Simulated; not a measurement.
# S6In6Te2, PBEsol: a self-consistent calculation at fixed positions

Program: an electronic-structure code (development build), plane waves with its own PAW datasets. The cell is a known structure type with other elements put in, at an estimated volume. It was generated, and needn't be a real material.

## Input

Lengths are in Å, energies in eV and positions fractional. Keys for the starting density, mixing and convergence are left out.

```yaml
crystal:
  lattice:
    - [5.628231, 0.0, 0.0]
    - [0.0, 10.027226, 0.0]
    - [-0.978117, 0.0, 6.846882]
  atoms:
    - { symbol: S, position: [0.6772, 0.25, 0.4384] }
    - { symbol: S, position: [0.3228, 0.75, 0.5616] }
    - { symbol: In, position: [0.7298, 0.5553, 0.329] }
    - { symbol: In, position: [0.2702, 0.0553, 0.671] }
    - { symbol: In, position: [0.2702, 0.4447, 0.671] }
    - { symbol: In, position: [0.7298, 0.9447, 0.329] }
    - { symbol: Te, position: [0.396, 0.25, 0.254] }
    - { symbol: Te, position: [0.604, 0.75, 0.746] }
    - { symbol: S, position: [0.2461, 0.0858, 0.1722] }
    - { symbol: S, position: [0.7539, 0.5858, 0.8278] }
    - { symbol: S, position: [0.7539, 0.9142, 0.8278] }
    - { symbol: S, position: [0.2461, 0.4142, 0.1722] }
    - { symbol: In, position: [0.8232, 0.25, 0.9746] }
    - { symbol: In, position: [0.1768, 0.75, 0.0254] }
kpoints:
  mp_grid: { grid: [3, 2, 3], shift: [0.5, 0.5, 0.5] }
magnetization:
  spin_polarized: false
scf:
  occupations: { method: fermi_dirac }
  lower_state_search: "off"
hamiltonian:
  pseudopotentials: { kind: paw }
  xc: pbesol
basis:
  ecutwfc: 420
```

## Result

- Free energy: -52242.2135 eV per cell, -3731.5867 eV per atom (its zero depends on the PAW datasets)
- Energy extrapolated to zero smearing: -52242.0709 eV per cell
- Valence electrons: 146
- k-points at the start of the run: 5
- Spin: not polarised

Electrons near each atom are the smooth valence density's integral over a sphere (radii in Å: S 1.32, In 1.40, Te 1.40). The spheres may overlap, only waves up to 11 Å⁻¹ are summed, and the values aren't ionic charges.

| Atom | Electrons |
|---|---|
| S 1 | 5.96 |
| S 2 | 5.96 |
| In 3 | 11.26 |
| In 4 | 11.26 |
| In 5 | 11.26 |
| In 6 | 11.26 |
| Te 7 | 16.00 |
| Te 8 | 16.00 |
| S 9 | 5.92 |
| S 10 | 5.92 |
| S 11 | 5.92 |
| S 12 | 5.92 |
| In 13 | 11.28 |
| In 14 | 11.28 |

Long-wave Fourier components of the smooth valence density, as its integral over the cell times exp(-iG·r), in electrons:

| h k l | d, Å | Re | Im |
|---|---|---|---|
| 0 0 1 | 6.847 | 0.20 | 0.00 |
| 0 1 1 | 5.654 | -22.4 | 0.00 |
| 0 1 -1 | 5.654 | 22.4 | 0.00 |
| 1 0 0 | 5.572 | -20.7 | 0.00 |
| 0 2 0 | 5.014 | -15.0 | 0.00 |
| 1 1 0 | 4.870 | -11.9 | 0.00 |
| 1 -1 0 | 4.870 | 11.9 | 0.00 |
| 1 0 -1 | 4.656 | 10.3 | 0.00 |
| 1 1 -1 | 4.223 | -6.80 | 0.00 |
| 1 -1 -1 | 4.223 | 6.80 | 0.00 |
| 1 0 1 | 4.050 | 19.1 | 0.00 |
| 0 2 1 | 4.045 | -21.0 | 0.00 |
| 0 2 -1 | 4.045 | -21.0 | 0.00 |
| 1 1 1 | 3.756 | 30.8 | 0.00 |

This state isn't known to be the ground state.
